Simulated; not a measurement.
# HoSi2Mn2, PBE: a self-consistent calculation at fixed positions

Program: an electronic-structure code (development build), plane waves with its own PAW datasets. The cell matches entry 1538701 of the Crystallography Open Database, at 1.009 times its volume per atom.

## Input

Lengths are in Å, energies in eV and positions fractional. Keys for the starting density, mixing and convergence are left out.

```yaml
crystal:
  lattice:
    - [0.0, 3.920694, 0.0]
    - [3.920694, 0.0, 0.0]
    - [1.960347, 1.960347, -5.227592]
  atoms:
    - { symbol: Ho, position: [0.0, 0.0, 0.0] }
    - { symbol: Si, position: [0.372, 0.372, 0.256] }
    - { symbol: Si, position: [0.628, 0.628, 0.744] }
    - { symbol: Mn, position: [0.75, 0.25, 0.5] }
    - { symbol: Mn, position: [0.25, 0.75, 0.5] }
kpoints:
  mp_grid: { grid: [5, 5, 4], shift: [0.5, 0.5, 0.5] }
magnetization:
  spin_polarized: false
scf:
  occupations: { method: fermi_dirac }
  lower_state_search: "off"
hamiltonian:
  pseudopotentials: { kind: paw }
  xc: pbe
basis:
  ecutwfc: 420
```

## Result

- Free energy: -20388.5527 eV per cell, -4077.7105 eV per atom (its zero depends on the PAW datasets)
- Energy extrapolated to zero smearing: -20388.1145 eV per cell
- Valence electrons: 59
- k-points at the start of the run: 30
- Spin: not polarised

Electrons near each atom are the smooth valence density's integral over a sphere (radii in Å: Ho 1.40, Si 1.40, Mn 1.40). The spheres may overlap, only waves up to 11 Å⁻¹ are summed, and the values aren't ionic charges.

| Atom | Electrons |
|---|---|
| Ho 1 | 18.94 |
| Si 2 | 3.79 |
| Si 3 | 3.79 |
| Mn 4 | 14.88 |
| Mn 5 | 14.88 |

Long-wave Fourier components of the smooth valence density, as its integral over the cell times exp(-iG·r), in electrons:

| h k l | d, Å | Re | Im |
|---|---|---|---|
| 0 0 1 | 5.228 | -8.88 | 0.00 |
| 0 1 0 | 3.671 | 12.9 | 0.00 |
| 0 1 1 | 3.671 | 12.9 | 0.00 |
| 1 0 0 | 3.671 | 12.9 | 0.00 |
| 1 0 1 | 3.671 | 12.9 | 0.00 |
| 1 1 1 | 2.772 | -5.26 | 0.00 |
| 1 -1 0 | 2.772 | -5.26 | 0.00 |
| 0 0 2 | 2.614 | 29.7 | 0.00 |
| 0 1 -1 | 2.605 | 13.2 | 0.00 |
| 1 0 -1 | 2.605 | 13.2 | 0.00 |
| 0 1 2 | 2.605 | 13.2 | 0.00 |
| 1 0 2 | 2.605 | 13.2 | 0.00 |
| 1 1 0 | 2.449 | 29.5 | 0.00 |
| 1 1 2 | 2.449 | 29.5 | 0.00 |

This state isn't known to be the ground state.
